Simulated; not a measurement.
# C, PBE: a self-consistent calculation at fixed positions

Program: an electronic-structure code (development build), plane waves with its own PAW datasets. The system is an isolated atom, molecule or cluster in a periodic box.

## Input

Lengths are in Å, energies in eV and positions fractional. Keys for the starting density, mixing and convergence are left out.

```yaml
crystal:
  lattice:
    - [7.002589, 0.0, 0.0]
    - [0.0, 7.002589, 0.0]
    - [0.0, 0.0, 7.002589]
  atoms:
    - { symbol: C, position: [0.5, 0.5, 0.5], spin: 2.0 }
kpoints:
  mp_grid: { grid: [1, 1, 1], shift: [0.0, 0.0, 0.0] }
magnetization:
  spin_polarized: true
scf:
  occupations: { method: gaussian, width: 0.1719 }
hamiltonian:
  pseudopotentials: { kind: paw }
  xc: pbe
basis:
  ecutwfc: 420
```

## Result

- Free energy: -243.0750 eV per cell, -243.0750 eV per atom (its zero depends on the PAW datasets)
- Energy extrapolated to zero smearing: -243.0643 eV per cell
- Valence electrons: 4
- k-points at the start of the run: 1 (the crystal's symmetry wasn't imposed)
- Spin: collinear
- Total spin moment of the cell: about 2.0 μB

Electrons near each atom are the smooth valence density's integral over a sphere (radii in Å: C 1.06). The spheres may overlap, only waves up to 11 Å⁻¹ are summed, and the values aren't ionic charges. The spin moments are the program's own, from other spheres that don't overlap.

| Atom | Electrons | Spin moment, μB |
|---|---|---|
| C 1 | 2.89 | 2.00 |

Long-wave Fourier components of the smooth valence density, as its integral over the cell times exp(-iG·r), in electrons:

| h k l | d, Å | Re | Im |
|---|---|---|---|
| 0 0 1 | 7.003 | -3.52 | 0.00 |
| 0 1 0 | 7.003 | -3.52 | 0.00 |
| 1 0 0 | 7.003 | -3.53 | 0.00 |
| 0 1 1 | 4.952 | 3.19 | 0.00 |
| 0 1 -1 | 4.952 | 3.04 | 0.00 |
| 1 0 1 | 4.952 | 3.20 | 0.00 |
| 1 0 -1 | 4.952 | 3.04 | 0.00 |
| 1 1 0 | 4.952 | 3.20 | 0.00 |
| 1 -1 0 | 4.952 | 3.04 | 0.00 |
| 1 1 1 | 4.043 | -2.98 | 0.00 |
| 1 1 -1 | 4.043 | -2.71 | 0.00 |
| 1 -1 1 | 4.043 | -2.70 | 0.00 |
| 1 -1 -1 | 4.043 | -2.70 | 0.00 |
| 0 0 2 | 3.501 | 2.46 | 0.00 |

This state isn't known to be the ground state.
